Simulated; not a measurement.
# H8Al4Ca2, r2SCAN: a self-consistent calculation at fixed positions

Program: an electronic-structure code (development build), plane waves with its own PAW datasets. The cell is a known structure type with other elements put in, then strained and with its atoms displaced. It was generated, and needn't be a real material.

## Input

Lengths are in Å, energies in eV and positions fractional. Keys for the starting density, mixing and convergence are left out.

```yaml
crystal:
  lattice:
    - [5.48867, -0.031853, -0.03916]
    - [-0.021572, 3.741459, 0.024332]
    - [-1.421756, 0.052704, 7.055633]
  atoms:
    - { symbol: H, position: [0.634846, 0.214663, 0.065115] }
    - { symbol: H, position: [0.350259, 0.78521, 0.927317] }
    - { symbol: H, position: [0.132298, 0.225965, 0.04595] }
    - { symbol: H, position: [0.899954, 0.761252, 0.920393] }
    - { symbol: Al, position: [0.377399, 0.209171, 0.888] }
    - { symbol: Al, position: [0.629974, 0.740086, 0.125469] }
    - { symbol: Ca, position: [0.709147, 0.217342, 0.4332] }
    - { symbol: Ca, position: [0.248389, 0.723248, 0.562442] }
    - { symbol: H, position: [0.540749, 0.24055, 0.710056] }
    - { symbol: H, position: [0.462296, 0.793103, 0.304031] }
    - { symbol: H, position: [0.037432, 0.30887, 0.704278] }
    - { symbol: H, position: [0.916576, 0.792724, 0.320575] }
    - { symbol: Al, position: [0.858801, 0.233982, 0.861582] }
    - { symbol: Al, position: [0.142698, 0.72878, 0.118463] }
kpoints:
  mp_grid: { grid: [4, 5, 3], shift: [0.0, 0.0, 0.0] }
magnetization:
  spin_polarized: false
scf:
  occupations: { method: fermi_dirac }
  lower_state_search: "off"
hamiltonian:
  pseudopotentials: { kind: paw }
  xc: r2scan
basis:
  ecutwfc: 500
```

## Result

- Free energy: -5927.3123 eV per cell, -423.3795 eV per atom (its zero depends on the PAW datasets)
- Energy extrapolated to zero smearing: -5927.2417 eV per cell
- Valence electrons: 40
- k-points at the start of the run: 31
- Spin: not polarised

Electrons near each atom are the smooth valence density's integral over a sphere (radii in Å: H 0.66, Al 1.40, Ca 1.40). The spheres may overlap, only waves up to 11 Å⁻¹ are summed, and the values aren't ionic charges.

| Atom | Electrons |
|---|---|
| H 1 | 0.71 |
| H 2 | 0.74 |
| H 3 | 0.71 |
| H 4 | 0.70 |
| Al 5 | 2.69 |
| Al 6 | 2.51 |
| Ca 7 | 8.63 |
| Ca 8 | 8.57 |
| H 9 | 0.70 |
| H 10 | 0.70 |
| H 11 | 0.71 |
| H 12 | 0.67 |
| Al 13 | 2.46 |
| Al 14 | 2.31 |

Long-wave Fourier components of the smooth valence density, as its integral over the cell times exp(-iG·r), in electrons:

| h k l | d, Å | Re | Im |
|---|---|---|---|
| 0 0 1 | 7.045 | -7.45 | 0.10 |
| 1 0 0 | 5.373 | -2.12 | -0.15 |
| 1 0 -1 | 4.768 | -4.38 | -1.40 |
| 1 0 1 | 3.905 | 6.75 | 0.96 |
| 0 1 0 | 3.741 | 1.11 | 0.09 |
| 0 0 2 | 3.522 | 8.40 | 0.86 |
| 0 1 1 | 3.322 | -0.89 | -1.49 |
| 0 1 -1 | 3.287 | 1.39 | 0.91 |
| 1 0 -2 | 3.268 | 7.82 | 0.08 |
| 1 -1 0 | 3.083 | -11.8 | 0.55 |
| 1 1 0 | 3.058 | 10.1 | 3.67 |
| 1 -1 -1 | 2.967 | 9.96 | -0.42 |
| 1 1 -1 | 2.920 | -9.74 | -3.21 |
| 1 0 2 | 2.703 | -7.92 | -1.43 |

This state isn't known to be the ground state.
